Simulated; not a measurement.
# Be, r2SCAN: a self-consistent calculation at fixed positions

Program: an electronic-structure code (development build), plane waves with its own PAW datasets. The cell is a known structure type with other elements put in, then strained and with its atoms displaced. It was generated, and needn't be a real material.

## Input

Lengths are in Å, energies in eV and positions fractional. Keys for the starting density, mixing and convergence are left out.

```yaml
crystal:
  lattice:
    - [-1.253211, 1.284332, 1.089523]
    - [1.263178, -1.307237, 1.129447]
    - [1.297993, 1.352019, -1.117342]
  atoms:
    - { symbol: Be, position: [0.951614, 0.00872, 0.973736] }
kpoints:
  mp_grid: { grid: [10, 10, 9], shift: [0.0, 0.5, 0.0] }
magnetization:
  spin_polarized: false
scf:
  occupations: { method: fermi_dirac }
  lower_state_search: "off"
hamiltonian:
  pseudopotentials: { kind: paw }
  xc: r2scan
basis:
  ecutwfc: 500
```

## Result

- Free energy: -93.1903 eV per cell, -93.1903 eV per atom (its zero depends on the PAW datasets)
- Energy extrapolated to zero smearing: -93.1878 eV per cell
- Valence electrons: 2
- k-points at the start of the run: 450
- Spin: not polarised

Electrons near each atom are the smooth valence density's integral over a sphere (radii in Å: Be 1.31). The spheres may overlap, only waves up to 11 Å⁻¹ are summed, and the values aren't ionic charges.

| Atom | Electrons |
|---|---|
| Be 1 | 2.53 |

Long-wave Fourier components of the smooth valence density, as its integral over the cell times exp(-iG·r), in electrons:

| h k l | d, Å | Re | Im |
|---|---|---|---|
| 1 -1 0 | 1.805 | -0.03 | -0.01 |
| 0 1 -1 | 1.715 | -0.06 | 0.01 |
| 0 1 0 | 1.685 | -0.06 | 0.00 |
| 1 0 0 | 1.680 | -0.07 | -0.02 |
| 1 0 -1 | 1.669 | -0.07 | -0.01 |
| 1 -1 1 | 1.317 | -0.04 | -0.02 |
| 1 -1 -1 | 1.280 | -0.04 | -0.01 |
| 1 1 -1 | 1.109 | -0.03 | 0.00 |
| 0 1 -2 | 1.054 | -0.02 | 0.01 |
| 1 0 1 | 1.041 | -0.02 | -0.01 |
| 1 -2 1 | 1.034 | -0.02 | -0.01 |
| 1 0 -2 | 1.033 | -0.02 | 0.00 |
| 0 1 1 | 1.033 | -0.02 | 0.00 |
| 1 -2 0 | 1.018 | -0.02 | -0.01 |

This state isn't known to be the ground state.
